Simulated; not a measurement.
# Ce2Os4, a composed functional: a self-consistent calculation at fixed positions

Program: an electronic-structure code (development build), plane waves with its own PAW datasets. The cell matches entry 1524182 of the Crystallography Open Database, at 1.031 times its volume per atom.

## Input

Lengths are in Å, energies in eV and positions fractional. Keys for the starting density, mixing and convergence are left out.

```yaml
crystal:
  lattice:
    - [0.0, 3.826434, 3.826434]
    - [3.826434, 0.0, 3.826434]
    - [3.826434, 3.826434, 0.0]
  atoms:
    - { symbol: Ce, position: [0.0, 0.0, 0.0] }
    - { symbol: Ce, position: [0.25, 0.25, 0.25] }
    - { symbol: Os, position: [0.625, 0.625, 0.625] }
    - { symbol: Os, position: [0.125, 0.625, 0.625] }
    - { symbol: Os, position: [0.625, 0.625, 0.125] }
    - { symbol: Os, position: [0.625, 0.125, 0.625] }
kpoints:
  mp_grid: { grid: [2, 2, 2], shift: [0, 0, 0] }
magnetization:
  spin_polarized: false
scf:
  occupations: { method: gaussian, width: 0.0179 }
hamiltonian:
  pseudopotentials: { kind: paw }
  xc:
    exchange: pbe
    correlation: pbe
    exx: { coeff: 0.343, omega: 0.154 }
basis:
  ecutwfc: 420
```

## Result

The hybrid ran on the mesh above. Its free energy and density were then corrected to a 4×4×4 mesh, by adding the change that a PBE run showed between the two meshes.

- Free energy: -58705.6006 eV per cell, -9784.2668 eV per atom (its zero depends on the PAW datasets)
- Valence electrons: 88
- Spin: not polarised

Electrons near each atom are the smooth valence density's integral over a sphere (radii in Å: Ce 1.40, Os 1.40). The spheres may overlap, only waves up to 11 Å⁻¹ are summed, and the values aren't ionic charges.

| Atom | Electrons |
|---|---|
| Ce 1 | 9.31 |
| Ce 2 | 9.31 |
| Os 3 | 14.94 |
| Os 4 | 14.94 |
| Os 5 | 14.94 |
| Os 6 | 14.93 |

Long-wave Fourier components of the smooth valence density, as its integral over the cell times exp(-iG·r), in electrons:

| h k l | d, Å | Re | Im |
|---|---|---|---|
| 0 0 1 | 4.418 | -9.84 | 9.84 |
| 0 1 0 | 4.418 | -9.83 | 9.83 |
| 1 0 0 | 4.418 | -9.86 | 9.86 |
| 1 1 1 | 4.418 | -9.86 | -9.86 |
| 1 0 1 | 3.826 | 0.00 | 0.03 |
| 1 1 0 | 3.826 | 0.00 | -0.03 |
| 0 1 -1 | 2.706 | 6.94 | 0.00 |
| 1 0 -1 | 2.706 | 6.98 | 0.00 |
| 1 1 2 | 2.706 | 6.98 | 0.00 |
| 1 2 1 | 2.706 | 6.98 | 0.00 |
| 1 -1 0 | 2.706 | 6.98 | 0.00 |
| 2 1 1 | 2.706 | 6.88 | 0.00 |
| 0 1 2 | 2.307 | 11.4 | 11.4 |
| 0 2 1 | 2.307 | 11.5 | 11.5 |

This state isn't known to be the ground state.
